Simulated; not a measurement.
# TiOCl4, r2SCAN: a self-consistent calculation at fixed positions

Program: an electronic-structure code (development build), plane waves with its own PAW datasets. The cell is a known structure type with other elements put in, at an estimated volume. It was generated, and needn't be a real material.

## Input

Lengths are in Å, energies in eV and positions fractional. Keys for the starting density, mixing and convergence are left out.

```yaml
crystal:
  lattice:
    - [0.0, 0.0, 3.993697]
    - [4.238618, -4.238618, 1.996849]
    - [4.238618, 4.238618, -1.996849]
  atoms:
    - { symbol: Ti, position: [0.0, 0.0, 0.0] }
    - { symbol: O, position: [0.545, 0.0, 0.0] }
    - { symbol: Cl, position: [0.3373, 0.8085, 0.3253] }
    - { symbol: Cl, position: [0.1458, 0.6747, 0.8085] }
    - { symbol: Cl, position: [0.8205, 0.1915, 0.6747] }
    - { symbol: Cl, position: [0.012, 0.3253, 0.1915] }
kpoints:
  mp_grid: { grid: [5, 3, 3], shift: [0.0, 0.0, 0.0] }
magnetization:
  spin_polarized: false
scf:
  occupations: { method: fermi_dirac }
  lower_state_search: "off"
hamiltonian:
  pseudopotentials: { kind: paw }
  xc: r2scan
basis:
  ecutwfc: 500
```

## Result

- Free energy: -7411.6040 eV per cell, -1235.2673 eV per atom (its zero depends on the PAW datasets)
- Energy extrapolated to zero smearing: -7411.4305 eV per cell
- Valence electrons: 46
- k-points at the start of the run: 23
- Spin: not polarised

Electrons near each atom are the smooth valence density's integral over a sphere (radii in Å: Ti 1.40, O 0.95, Cl 1.28). The spheres may overlap, only waves up to 11 Å⁻¹ are summed, and the values aren't ionic charges.

| Atom | Electrons |
|---|---|
| Ti 1 | 11.57 |
| O 2 | 5.56 |
| Cl 3 | 6.11 |
| Cl 4 | 6.11 |
| Cl 5 | 6.11 |
| Cl 6 | 6.11 |

Long-wave Fourier components of the smooth valence density, as its integral over the cell times exp(-iG·r), in electrons:

| h k l | d, Å | Re | Im |
|---|---|---|---|
| 0 0 1 | 5.994 | 14.6 | 0.00 |
| 0 1 0 | 5.994 | 14.6 | 0.00 |
| 0 1 -1 | 4.239 | 10.8 | 0.00 |
| 0 1 1 | 4.239 | 10.8 | 0.00 |
| 1 0 -1 | 3.613 | 9.91 | -2.13 |
| 1 1 -1 | 3.613 | 9.91 | -2.13 |
| 1 0 0 | 3.613 | 9.91 | -2.13 |
| 1 1 0 | 3.613 | 9.91 | -2.13 |
| 0 0 2 | 2.997 | 2.35 | 0.00 |
| 0 2 0 | 2.997 | 2.35 | 0.00 |
| 1 0 1 | 2.750 | 1.81 | 1.64 |
| 1 0 -2 | 2.750 | -6.42 | 6.08 |
| 1 1 -2 | 2.750 | 1.81 | 1.64 |
| 1 1 1 | 2.750 | -6.42 | 6.08 |

This state isn't known to be the ground state.
